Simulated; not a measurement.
# Ge4Ni2Ho2, r2SCAN: a self-consistent calculation at fixed positions

Program: an electronic-structure code (development build), plane waves with its own PAW datasets. The cell is a known structure type with other elements put in, then strained and with its atoms displaced. It was generated, and needn't be a real material.

## Input

Lengths are in Å, energies in eV and positions fractional. Keys for the starting density, mixing and convergence are left out.

```yaml
crystal:
  lattice:
    - [4.112048, -0.006479, -0.01876]
    - [2.068926, -8.32173, -0.118509]
    - [0.018409, -0.053782, -3.960108]
  atoms:
    - { symbol: Ge, position: [0.443907, 0.104405, 0.737762] }
    - { symbol: Ge, position: [0.555406, 0.903299, 0.246944] }
    - { symbol: Ge, position: [0.763458, 0.496685, 0.739674] }
    - { symbol: Ge, position: [0.267969, 0.495587, 0.243068] }
    - { symbol: Ni, position: [0.321017, 0.361103, 0.759734] }
    - { symbol: Ni, position: [0.68531, 0.639749, 0.244995] }
    - { symbol: Ho, position: [0.093871, 0.795232, 0.763443] }
    - { symbol: Ho, position: [0.887662, 0.202739, 0.260258] }
kpoints:
  mp_grid: { grid: [5, 2, 5], shift: [0.5, 0.0, 0.5] }
magnetization:
  spin_polarized: false
scf:
  occupations: { method: fermi_dirac }
  lower_state_search: standard
hamiltonian:
  pseudopotentials: { kind: paw }
  xc: r2scan
basis:
  ecutwfc: 500
```

## Result

- Free energy: -51563.3504 eV per cell, -6445.4188 eV per atom (its zero depends on the PAW datasets)
- Energy extrapolated to zero smearing: -51562.9755 eV per cell
- Valence electrons: 134
- k-points at the start of the run: 26
- Spin: not polarised

Electrons near each atom are the smooth valence density's integral over a sphere (radii in Å: Ge 1.40, Ni 1.38, Ho 1.40). The spheres may overlap, only waves up to 11 Å⁻¹ are summed, and the values aren't ionic charges.

| Atom | Electrons |
|---|---|
| Ge 1 | 13.34 |
| Ge 2 | 13.25 |
| Ge 3 | 13.30 |
| Ge 4 | 13.31 |
| Ni 5 | 18.35 |
| Ni 6 | 18.21 |
| Ho 7 | 18.94 |
| Ho 8 | 18.96 |

Long-wave Fourier components of the smooth valence density, as its integral over the cell times exp(-iG·r), in electrons:

| h k l | d, Å | Re | Im |
|---|---|---|---|
| 0 1 0 | 8.316 | -16.0 | -1.03 |
| 0 2 0 | 4.158 | -3.36 | 0.44 |
| 1 1 0 | 3.994 | -8.74 | 2.42 |
| 1 0 0 | 3.989 | -8.49 | 1.73 |
| 0 0 1 | 3.959 | 0.86 | -0.10 |
| 0 1 1 | 3.612 | 5.27 | 1.90 |
| 0 1 -1 | 3.538 | -7.43 | 2.99 |
| 1 2 0 | 3.307 | 5.52 | -0.81 |
| 1 -1 0 | 3.298 | 6.56 | -1.33 |
| 0 2 1 | 2.906 | -23.4 | 1.45 |
| 1 1 1 | 2.834 | -25.5 | 0.56 |
| 0 2 -1 | 2.830 | 21.5 | 3.24 |
| 1 0 1 | 2.813 | 27.6 | 0.09 |
| 1 0 -1 | 2.807 | -27.2 | -4.50 |

This state isn't known to be the ground state.
